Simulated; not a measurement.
# S4Cl4Pb6, r2SCAN: a self-consistent calculation at fixed positions

Program: an electronic-structure code (development build), plane waves with its own PAW datasets. The cell is a known structure type with other elements put in, at an estimated volume. It was generated, and needn't be a real material.

## Input

Lengths are in Å, energies in eV and positions fractional. Keys for the starting density, mixing and convergence are left out.

```yaml
crystal:
  lattice:
    - [-4.650351, 4.650351, 4.650351]
    - [4.650351, -4.650351, 4.650351]
    - [4.650351, 4.650351, -4.650351]
  atoms:
    - { symbol: S, position: [0.548, 0.548, 0.548] }
    - { symbol: S, position: [0.5, 0.0, 0.952] }
    - { symbol: S, position: [0.952, 0.5, 0.0] }
    - { symbol: S, position: [0.0, 0.952, 0.5] }
    - { symbol: Cl, position: [0.028, 0.028, 0.028] }
    - { symbol: Cl, position: [0.5, 0.0, 0.472] }
    - { symbol: Cl, position: [0.472, 0.5, 0.0] }
    - { symbol: Cl, position: [0.0, 0.472, 0.5] }
    - { symbol: Pb, position: [0.25, 0.555, 0.305] }
    - { symbol: Pb, position: [0.75, 0.945, 0.195] }
    - { symbol: Pb, position: [0.305, 0.25, 0.555] }
    - { symbol: Pb, position: [0.195, 0.75, 0.945] }
    - { symbol: Pb, position: [0.555, 0.305, 0.25] }
    - { symbol: Pb, position: [0.945, 0.195, 0.75] }
kpoints:
  mp_grid: { grid: [3, 3, 3], shift: [0.0, 0.0, 0.0] }
magnetization:
  spin_polarized: false
scf:
  occupations: { method: gaussian, width: 0.0696 }
  lower_state_search: "off"
hamiltonian:
  pseudopotentials: { kind: paw }
  xc: r2scan
basis:
  ecutwfc: 500
```

## Result

- Free energy: -79487.8539 eV per cell, -5677.7038 eV per atom (its zero depends on the PAW datasets)
- Energy extrapolated to zero smearing: -79487.8539 eV per cell
- Valence electrons: 136
- k-points at the start of the run: 4
- Spin: not polarised

Electrons near each atom are the smooth valence density's integral over a sphere (radii in Å: S 1.32, Cl 1.28, Pb 1.40). The spheres may overlap, only waves up to 11 Å⁻¹ are summed, and the values aren't ionic charges.

| Atom | Electrons |
|---|---|
| S 1 | 5.40 |
| S 2 | 5.40 |
| S 3 | 5.40 |
| S 4 | 5.40 |
| Cl 5 | 6.18 |
| Cl 6 | 6.18 |
| Cl 7 | 6.18 |
| Cl 8 | 6.18 |
| Pb 9 | 11.95 |
| Pb 10 | 11.95 |
| Pb 11 | 11.95 |
| Pb 12 | 11.95 |
| Pb 13 | 11.95 |
| Pb 14 | 11.95 |

Long-wave Fourier components of the smooth valence density, as the integral over the cell of the density times exp(-iG·r), in electrons:

| h k l | d, Å | Re | Im |
|---|---|---|---|
| 0 0 1 | 6.577 | 0.00 | -13.2 |
| 0 1 0 | 6.577 | 0.00 | -13.2 |
| 0 1 -1 | 6.577 | 0.00 | 13.2 |
| 1 0 0 | 6.577 | 0.00 | -13.2 |
| 1 0 -1 | 6.577 | 0.00 | -13.2 |
| 1 -1 0 | 6.577 | 0.00 | 13.2 |
| 1 1 -1 | 4.650 | -12.1 | 0.00 |
| 1 -1 1 | 4.650 | -12.1 | 0.00 |
| 1 -1 -1 | 4.650 | -12.1 | 0.00 |
| 0 1 1 | 3.797 | 10.7 | 19.6 |
| 0 1 -2 | 3.797 | 10.7 | 19.6 |
| 0 2 -1 | 3.797 | -10.7 | 19.6 |
| 1 0 1 | 3.797 | 10.7 | 19.6 |
| 1 0 -2 | 3.797 | -10.7 | -19.6 |

This state isn't known to be the ground state.
